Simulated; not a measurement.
# K6B2As4, r2SCAN: a self-consistent calculation at fixed positions

Program: an electronic-structure code (development build), plane waves with its own PAW datasets. The cell is a known structure type with other elements put in, at an estimated volume. It was generated, and needn't be a real material.

## Input

Lengths are in Å, energies in eV and positions fractional. Keys for the starting density, mixing and convergence are left out.

```yaml
crystal:
  lattice:
    - [4.729078, 4.492674, 0.0]
    - [4.729078, -4.492674, 0.0]
    - [3.260922, 0.0, -8.501641]
  atoms:
    - { symbol: K, position: [0.15584, 0.25552, 0.51826] }
    - { symbol: K, position: [0.74448, 0.84416, 0.98174] }
    - { symbol: K, position: [0.84416, 0.74448, 0.48174] }
    - { symbol: K, position: [0.25552, 0.15584, 0.01826] }
    - { symbol: B, position: [0.71851, 0.28149, 0.75] }
    - { symbol: B, position: [0.28149, 0.71851, 0.25] }
    - { symbol: K, position: [0.34576, 0.65424, 0.75] }
    - { symbol: K, position: [0.65424, 0.34576, 0.25] }
    - { symbol: As, position: [0.59556, 0.15006, 0.64501] }
    - { symbol: As, position: [0.84994, 0.40444, 0.85499] }
    - { symbol: As, position: [0.40444, 0.84994, 0.35499] }
    - { symbol: As, position: [0.15006, 0.59556, 0.14501] }
kpoints:
  mp_grid: { grid: [3, 3, 2], shift: [0.0, 0.0, 0.5] }
magnetization:
  spin_polarized: false
scf:
  occupations: { method: methfessel_paxton, width: 0.0515 }
  lower_state_search: "off"
hamiltonian:
  pseudopotentials: { kind: paw }
  xc: r2scan
basis:
  ecutwfc: 500
```

## Result

- Free energy: -29032.0108 eV per cell, -2419.3342 eV per atom (its zero depends on the PAW datasets)
- Energy extrapolated to zero smearing: -29032.0108 eV per cell
- Valence electrons: 120
- k-points at the start of the run: 6
- Spin: not polarised

Electrons near each atom are the smooth valence density's integral over a sphere (radii in Å: K 1.40, B 1.15, As 1.40). The spheres may overlap, only waves up to 11 Å⁻¹ are summed, and the values aren't ionic charges.

| Atom | Electrons |
|---|---|
| K 1 | 7.83 |
| K 2 | 7.83 |
| K 3 | 7.83 |
| K 4 | 7.83 |
| B 5 | 3.24 |
| B 6 | 3.24 |
| K 7 | 7.82 |
| K 8 | 7.82 |
| As 9 | 14.41 |
| As 10 | 14.41 |
| As 11 | 14.41 |
| As 12 | 14.41 |

Long-wave Fourier components of the smooth valence density, as its integral over the cell times exp(-iG·r), in electrons:

| h k l | d, Å | Re | Im |
|---|---|---|---|
| 0 1 0 | 6.298 | -8.24 | 0.00 |
| 1 0 0 | 6.298 | -8.24 | 0.00 |
| 0 1 1 | 5.822 | 7.63 | 0.00 |
| 1 0 1 | 5.822 | -7.63 | 0.00 |
| 0 1 -1 | 4.537 | -34.7 | 0.00 |
| 1 0 -1 | 4.537 | 34.7 | 0.00 |
| 1 -1 0 | 4.493 | -34.4 | 0.00 |
| 1 1 0 | 4.415 | -6.49 | 0.00 |
| 0 0 2 | 4.251 | -3.98 | 0.00 |
| 0 1 2 | 4.033 | 4.72 | 0.00 |
| 1 0 2 | 4.033 | 4.72 | 0.00 |
| 1 -1 1 | 3.972 | 0.77 | 0.00 |
| 1 -1 -1 | 3.972 | -0.77 | 0.00 |
| 1 1 2 | 3.821 | 7.25 | 0.00 |

This state isn't known to be the ground state.
